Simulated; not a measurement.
# F6Ag2Cs2, a composed functional: a self-consistent calculation at fixed positions

Program: an electronic-structure code (development build), plane waves with its own PAW datasets. The cell is strained, with displaced atoms. It was generated, and needn't be a real material.

## Input

Lengths are in Å, energies in eV and positions fractional. Keys for the starting density, mixing and convergence are left out.

```yaml
crystal:
  lattice:
    - [-3.115431, 3.105789, 4.087843]
    - [3.115284, -3.118291, 4.097253]
    - [3.12784, 3.1307, -4.097365]
  atoms:
    - { symbol: F, position: [0.747386, 0.245919, 0.961255] }
    - { symbol: F, position: [0.221236, 0.285734, 0.503426] }
    - { symbol: F, position: [0.274296, 0.777746, 0.036022] }
    - { symbol: F, position: [0.76952, 0.724638, 0.511101] }
    - { symbol: Ag, position: [0.511891, 0.006136, 0.511572] }
    - { symbol: Ag, position: [0.017873, 0.527944, 0.513486] }
    - { symbol: Cs, position: [0.251701, 0.263015, 0.009826] }
    - { symbol: Cs, position: [0.747716, 0.733804, 0.985505] }
    - { symbol: F, position: [0.736815, 0.277714, 0.509768] }
    - { symbol: F, position: [0.258545, 0.76652, 0.495884] }
kpoints:
  mp_grid: { grid: [4, 4, 4], shift: [0.0, 0.5, 0.0] }
magnetization:
  spin_polarized: false
scf:
  occupations: { method: cold, width: 0.0261 }
  lower_state_search: "off"
hamiltonian:
  pseudopotentials: { kind: paw }
  xc:
    exchange: { pbe: { weight: 1.0, kappa: 1.013, mu: 0.147 } }
    correlation: pbe
basis:
  ecutwfc: 420
```

## Result

- Free energy: -31082.4942 eV per cell, -3108.2494 eV per atom (its zero depends on the PAW datasets)
- Energy extrapolated to zero smearing: -31082.4941 eV per cell
- Valence electrons: 98
- k-points at the start of the run: 32
- Spin: not polarised

Electrons near each atom are the smooth valence density's integral over a sphere (radii in Å: F 0.96, Ag 1.40, Cs 1.40). The spheres may overlap, only waves up to 11 Å⁻¹ are summed, and the values aren't ionic charges.

| Atom | Electrons |
|---|---|
| F 1 | 6.70 |
| F 2 | 6.70 |
| F 3 | 6.67 |
| F 4 | 6.71 |
| Ag 5 | 18.33 |
| Ag 6 | 18.35 |
| Cs 7 | 6.73 |
| Cs 8 | 6.73 |
| F 9 | 6.69 |
| F 10 | 6.74 |

Long-wave Fourier components of the smooth valence density, as its integral over the cell times exp(-iG·r), in electrons:

| h k l | d, Å | Re | Im |
|---|---|---|---|
| 0 1 -1 | 4.968 | 0.71 | -1.75 |
| 1 0 -1 | 4.964 | 2.48 | 0.15 |
| 0 1 0 | 4.964 | -2.47 | 2.18 |
| 1 0 0 | 4.953 | -0.21 | -0.46 |
| 0 0 1 | 4.421 | -33.0 | 3.46 |
| 1 -1 0 | 4.403 | -33.3 | -1.76 |
| 1 1 -1 | 4.093 | 32.1 | -3.62 |
| 1 -1 -1 | 3.122 | 21.4 | 2.99 |
| 1 -1 1 | 3.118 | 21.7 | -0.45 |
| 1 1 -2 | 3.006 | -20.7 | -2.41 |
| 0 2 -1 | 3.001 | -20.8 | 2.04 |
| 1 1 0 | 3.000 | -19.9 | 2.06 |
| 2 0 -1 | 2.995 | -20.5 | 5.96 |
| 1 0 -2 | 2.647 | 3.83 | -0.46 |

This state isn't known to be the ground state.
